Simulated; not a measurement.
# Te4K4Mn2, PBE: a self-consistent calculation at fixed positions

Program: an electronic-structure code (development build), plane waves with its own PAW datasets. The cell matches entry 1539897 of the Crystallography Open Database, at 1.012 times its volume per atom.

## Input

Lengths are in Å, energies in eV and positions fractional. Keys for the starting density, mixing and convergence are left out.

```yaml
crystal:
  lattice:
    - [0.0, 0.0, 6.899388]
    - [7.506711, 0.0, 0.0]
    - [3.753355, 7.079577, -3.449694]
  atoms:
    - { symbol: Te, position: [0.8911, 0.31, 0.7822] }
    - { symbol: Te, position: [0.1089, 0.69, 0.2178] }
    - { symbol: Te, position: [0.6089, 0.0922, 0.2178] }
    - { symbol: Te, position: [0.3911, 0.9078, 0.7822] }
    - { symbol: K, position: [0.1445, 0.1835, 0.289] }
    - { symbol: K, position: [0.8555, 0.8165, 0.711] }
    - { symbol: K, position: [0.3555, 0.4725, 0.711] }
    - { symbol: K, position: [0.6445, 0.5275, 0.289] }
    - { symbol: Mn, position: [0.25, 0.0, 0.0] }
    - { symbol: Mn, position: [0.75, 0.0, 1.0] }
kpoints:
  mp_grid: { grid: [3, 3, 3], shift: [0.0, 0.0, 0.0] }
magnetization:
  spin_polarized: false
scf:
  occupations: { method: fermi_dirac }
  lower_state_search: "off"
hamiltonian:
  pseudopotentials: { kind: paw }
  xc: pbe
basis:
  ecutwfc: 420
```

## Result

- Free energy: -41871.9278 eV per cell, -4187.1928 eV per atom (its zero depends on the PAW datasets)
- Energy extrapolated to zero smearing: -41871.6736 eV per cell
- Valence electrons: 130
- k-points at the start of the run: 8
- Spin: not polarised

Electrons near each atom are the smooth valence density's integral over a sphere (radii in Å: Te 1.40, K 1.40, Mn 1.40). The spheres may overlap, only waves up to 11 Å⁻¹ are summed, and the values aren't ionic charges.

| Atom | Electrons |
|---|---|
| Te 1 | 14.13 |
| Te 2 | 14.13 |
| Te 3 | 14.13 |
| Te 4 | 14.13 |
| K 5 | 7.83 |
| K 6 | 7.83 |
| K 7 | 7.83 |
| K 8 | 7.83 |
| Mn 9 | 14.11 |
| Mn 10 | 14.11 |

Long-wave Fourier components of the smooth valence density, as its integral over the cell times exp(-iG·r), in electrons:

| h k l | d, Å | Re | Im |
|---|---|---|---|
| 0 0 1 | 7.080 | 31.9 | 0.00 |
| 0 1 0 | 6.632 | 32.0 | 0.00 |
| 0 1 1 | 6.632 | 32.0 | 0.00 |
| 1 1 1 | 4.127 | 22.6 | 0.00 |
| 1 1 -1 | 4.127 | -22.6 | 0.00 |
| 1 -1 0 | 4.127 | -22.6 | 0.00 |
| 1 -1 -2 | 4.127 | 22.6 | 0.00 |
| 0 1 2 | 3.996 | 27.8 | 0.00 |
| 0 1 -1 | 3.996 | 27.8 | 0.00 |
| 0 2 1 | 3.753 | -26.7 | 0.00 |
| 0 0 2 | 3.540 | -37.1 | 0.00 |
| 2 0 -1 | 3.450 | 42.3 | 0.00 |
| 0 2 0 | 3.316 | 18.1 | 0.00 |
| 0 2 2 | 3.316 | 18.1 | 0.00 |

This state isn't known to be the ground state.
